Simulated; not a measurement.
# Te6Rb2Hf2Ag2, PBE: a self-consistent calculation at fixed positions

Program: an electronic-structure code (development build), plane waves with its own PAW datasets. The cell is strained, with displaced atoms. It was generated, and needn't be a real material.

## Input

Lengths are in Å, energies in eV and positions fractional. Keys for the starting density, mixing and convergence are left out.

```yaml
crystal:
  lattice:
    - [8.930201, 0.213562, -0.142091]
    - [0.10009, 4.224491, 0.138187]
    - [-4.110594, 0.237011, 10.410064]
  atoms:
    - { symbol: Te, position: [0.094394, 0.751134, 0.865422] }
    - { symbol: Te, position: [0.899142, 0.275555, 0.135651] }
    - { symbol: Rb, position: [0.753316, 0.269673, 0.706156] }
    - { symbol: Rb, position: [0.23758, 0.732254, 0.292523] }
    - { symbol: Te, position: [0.452916, 0.263365, 0.127317] }
    - { symbol: Te, position: [0.552351, 0.742239, 0.88219] }
    - { symbol: Hf, position: [0.692597, 0.721082, 0.173615] }
    - { symbol: Hf, position: [0.279086, 0.248298, 0.825078] }
    - { symbol: Te, position: [0.74522, 0.744194, 0.43789] }
    - { symbol: Te, position: [0.269152, 0.237446, 0.572336] }
    - { symbol: Ag, position: [0.077894, 0.732967, 0.605157] }
    - { symbol: Ag, position: [0.921886, 0.22122, 0.410106] }
kpoints:
  mp_grid: { grid: [3, 4, 2], shift: [0.5, 0.5, 0.0] }
magnetization:
  spin_polarized: false
scf:
  occupations: { method: fermi_dirac }
  lower_state_search: "off"
hamiltonian:
  pseudopotentials: { kind: paw }
  xc: pbe
basis:
  ecutwfc: 420
```

## Result

- Free energy: -95046.8637 eV per cell, -7920.5720 eV per atom (its zero depends on the PAW datasets)
- Energy extrapolated to zero smearing: -95046.8598 eV per cell
- Valence electrons: 204
- k-points at the start of the run: 12
- Spin: not polarised

Electrons near each atom are the smooth valence density's integral over a sphere (radii in Å: Te 1.40, Rb 1.40, Hf 1.40, Ag 1.40). The spheres may overlap, only waves up to 11 Å⁻¹ are summed, and the values aren't ionic charges.

| Atom | Electrons |
|---|---|
| Te 1 | 14.23 |
| Te 2 | 14.19 |
| Rb 3 | 7.46 |
| Rb 4 | 7.46 |
| Te 5 | 14.20 |
| Te 6 | 14.15 |
| Hf 7 | 23.82 |
| Hf 8 | 23.80 |
| Te 9 | 14.24 |
| Te 10 | 14.19 |
| Ag 11 | 18.11 |
| Ag 12 | 18.10 |

Long-wave Fourier components of the smooth valence density, as its integral over the cell times exp(-iG·r), in electrons:

| h k l | d, Å | Re | Im |
|---|---|---|---|
| 0 0 1 | 10.326 | 2.77 | 1.67 |
| 1 0 0 | 8.239 | 13.1 | -0.03 |
| 1 0 -1 | 8.144 | -88.6 | -5.32 |
| 1 0 1 | 5.493 | 19.3 | 3.87 |
| 1 0 -2 | 5.409 | -3.12 | 0.19 |
| 0 0 2 | 5.163 | -11.1 | -2.50 |
| 2 0 -1 | 4.461 | -5.69 | -2.59 |
| 0 1 0 | 4.214 | -6.69 | 0.03 |
| 2 0 0 | 4.120 | -25.0 | -5.01 |
| 2 0 -2 | 4.072 | 20.6 | 8.59 |
| 0 1 1 | 3.995 | 0.34 | 4.36 |
| 1 1 0 | 3.861 | -28.0 | -5.36 |
| 0 1 -1 | 3.815 | -9.97 | -2.21 |
| 1 0 2 | 3.772 | 22.9 | 6.84 |

This state isn't known to be the ground state.
